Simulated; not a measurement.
# ReTe6K2, PBE: a self-consistent calculation at fixed positions

Program: an electronic-structure code (development build), plane waves with its own PAW datasets. The cell is a known structure type with other elements put in, then strained and with its atoms displaced. It was generated, and needn't be a real material.

## Input

Lengths are in Å, energies in eV and positions fractional. Keys for the starting density, mixing and convergence are left out.

```yaml
crystal:
  lattice:
    - [3.549647, 6.328769, -0.008656]
    - [-3.558203, 6.333709, -0.01922]
    - [0.008232, -0.012541, 5.599506]
  atoms:
    - { symbol: Re, position: [0.007099, 0.008672, 0.985161] }
    - { symbol: Te, position: [0.320904, 0.816566, 0.204336] }
    - { symbol: Te, position: [0.7813, 0.391641, 0.169361] }
    - { symbol: Te, position: [0.825882, 0.840049, 0.22783] }
    - { symbol: Te, position: [0.149339, 0.205135, 0.738809] }
    - { symbol: Te, position: [0.170113, 0.668327, 0.793231] }
    - { symbol: Te, position: [0.658419, 0.164648, 0.77898] }
    - { symbol: K, position: [0.352648, 0.359164, 0.303697] }
    - { symbol: K, position: [0.674918, 0.670748, 0.717048] }
kpoints:
  mp_grid: { grid: [3, 3, 3], shift: [0.5, 0.0, 0.0] }
magnetization:
  spin_polarized: false
scf:
  occupations: { method: fermi_dirac }
  lower_state_search: "off"
hamiltonian:
  pseudopotentials: { kind: paw }
  xc: pbe
basis:
  ecutwfc: 420
```

## Result

- Free energy: -55820.8878 eV per cell, -6202.3209 eV per atom (its zero depends on the PAW datasets)
- Energy extrapolated to zero smearing: -55820.7644 eV per cell
- Valence electrons: 129
- k-points at the start of the run: 14
- Spin: not polarised

Electrons near each atom are the smooth valence density's integral over a sphere (radii in Å: Re 1.40, Te 1.40, K 1.40). The spheres may overlap, only waves up to 11 Å⁻¹ are summed, and the values aren't ionic charges.

| Atom | Electrons |
|---|---|
| Re 1 | 14.45 |
| Te 2 | 14.34 |
| Te 3 | 14.16 |
| Te 4 | 14.13 |
| Te 5 | 14.15 |
| Te 6 | 14.29 |
| Te 7 | 14.20 |
| K 8 | 7.91 |
| K 9 | 7.91 |

Long-wave Fourier components of the smooth valence density, as its integral over the cell times exp(-iG·r), in electrons:

| h k l | d, Å | Re | Im |
|---|---|---|---|
| 1 1 0 | 6.331 | 20.3 | 2.20 |
| 0 1 0 | 6.202 | 10.9 | 2.52 |
| 1 0 0 | 6.194 | 15.3 | 1.84 |
| 0 0 1 | 5.599 | 25.6 | 3.03 |
| 1 1 -1 | 4.204 | 26.4 | 0.44 |
| 1 1 1 | 4.185 | 11.8 | -6.44 |
| 0 1 -1 | 4.166 | -5.29 | -0.15 |
| 1 0 1 | 4.155 | 22.6 | 9.18 |
| 1 0 -1 | 4.153 | 3.06 | -1.63 |
| 0 1 1 | 4.146 | 24.8 | 5.04 |
| 1 2 0 | 3.631 | 0.23 | 8.43 |
| 2 1 0 | 3.627 | -0.78 | -6.38 |
| 1 -1 0 | 3.554 | 1.61 | -2.11 |
| 2 2 0 | 3.166 | -22.6 | 0.52 |

This state isn't known to be the ground state.
